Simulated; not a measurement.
# TeClCu3Se3, a composed functional: a self-consistent calculation at fixed positions

Program: an electronic-structure code (development build), plane waves with its own PAW datasets. The cell is disordered. It was generated, and needn't be a real material.

## Input

Lengths are in Å, energies in eV and positions fractional. Keys for the starting density, mixing and convergence are left out.

```yaml
crystal:
  lattice:
    - [6.711248, -0.283479, 0.20034]
    - [-0.838526, 5.785135, 0.760284]
    - [-0.783336, -0.138208, 4.911297]
  atoms:
    - { symbol: Te, position: [0.063849, 0.907909, 0.577934] }
    - { symbol: Cl, position: [0.702832, 0.598345, 0.719902] }
    - { symbol: Cu, position: [0.278282, 0.475815, 0.687653] }
    - { symbol: Cu, position: [0.291504, 0.768467, 0.146905] }
    - { symbol: Cu, position: [0.888785, 0.210346, 0.889989] }
    - { symbol: Se, position: [0.508962, 0.968036, 0.641069] }
    - { symbol: Se, position: [0.517627, 0.242114, 0.130289] }
    - { symbol: Se, position: [0.900603, 0.481623, 0.33012] }
kpoints:
  mp_grid: { grid: [3, 3, 4], shift: [0.0, 0.0, 0.0] }
magnetization:
  spin_polarized: false
scf:
  occupations: { method: fermi_dirac }
  lower_state_search: "off"
hamiltonian:
  pseudopotentials: { kind: paw }
  xc: { exchange: { pbe: 0.17, rpbe: 0.83 }, correlation: lyp }
basis:
  ecutwfc: 420
```

## Result

- Free energy: -44374.7599 eV per cell, -5546.8450 eV per atom (its zero depends on the PAW datasets)
- Energy extrapolated to zero smearing: -44374.6890 eV per cell
- Valence electrons: 128
- k-points at the start of the run: 19
- Spin: not polarised

Electrons near each atom are the smooth valence density's integral over a sphere (radii in Å: Te 1.40, Cl 1.28, Cu 1.40, Se 1.40). The spheres may overlap, only waves up to 11 Å⁻¹ are summed, and the values aren't ionic charges.

| Atom | Electrons |
|---|---|
| Te 1 | 13.93 |
| Cl 2 | 6.19 |
| Cu 3 | 18.00 |
| Cu 4 | 18.00 |
| Cu 5 | 18.01 |
| Se 6 | 14.73 |
| Se 7 | 14.71 |
| Se 8 | 14.74 |

Long-wave Fourier components of the smooth valence density, as its integral over the cell times exp(-iG·r), in electrons:

| h k l | d, Å | Re | Im |
|---|---|---|---|
| 1 0 0 | 6.573 | -0.15 | -12.0 |
| 0 1 0 | 5.769 | -3.93 | -4.46 |
| 0 0 1 | 4.909 | -1.19 | 12.9 |
| 1 -1 0 | 4.745 | -34.2 | 3.49 |
| 1 0 -1 | 4.152 | -6.84 | 2.14 |
| 1 1 0 | 4.016 | 17.3 | 0.54 |
| 0 1 1 | 3.943 | 8.19 | -9.78 |
| 1 0 1 | 3.746 | -5.86 | 7.17 |
| 1 -1 -1 | 3.726 | 19.1 | -12.9 |
| 0 1 -1 | 3.563 | -5.69 | -22.5 |
| 2 0 0 | 3.286 | 5.28 | 25.2 |
| 1 -1 1 | 3.166 | -39.5 | 26.0 |
| 1 1 1 | 3.117 | 13.4 | -5.50 |
| 1 1 -1 | 3.100 | 27.6 | -2.73 |

This state isn't known to be the ground state.
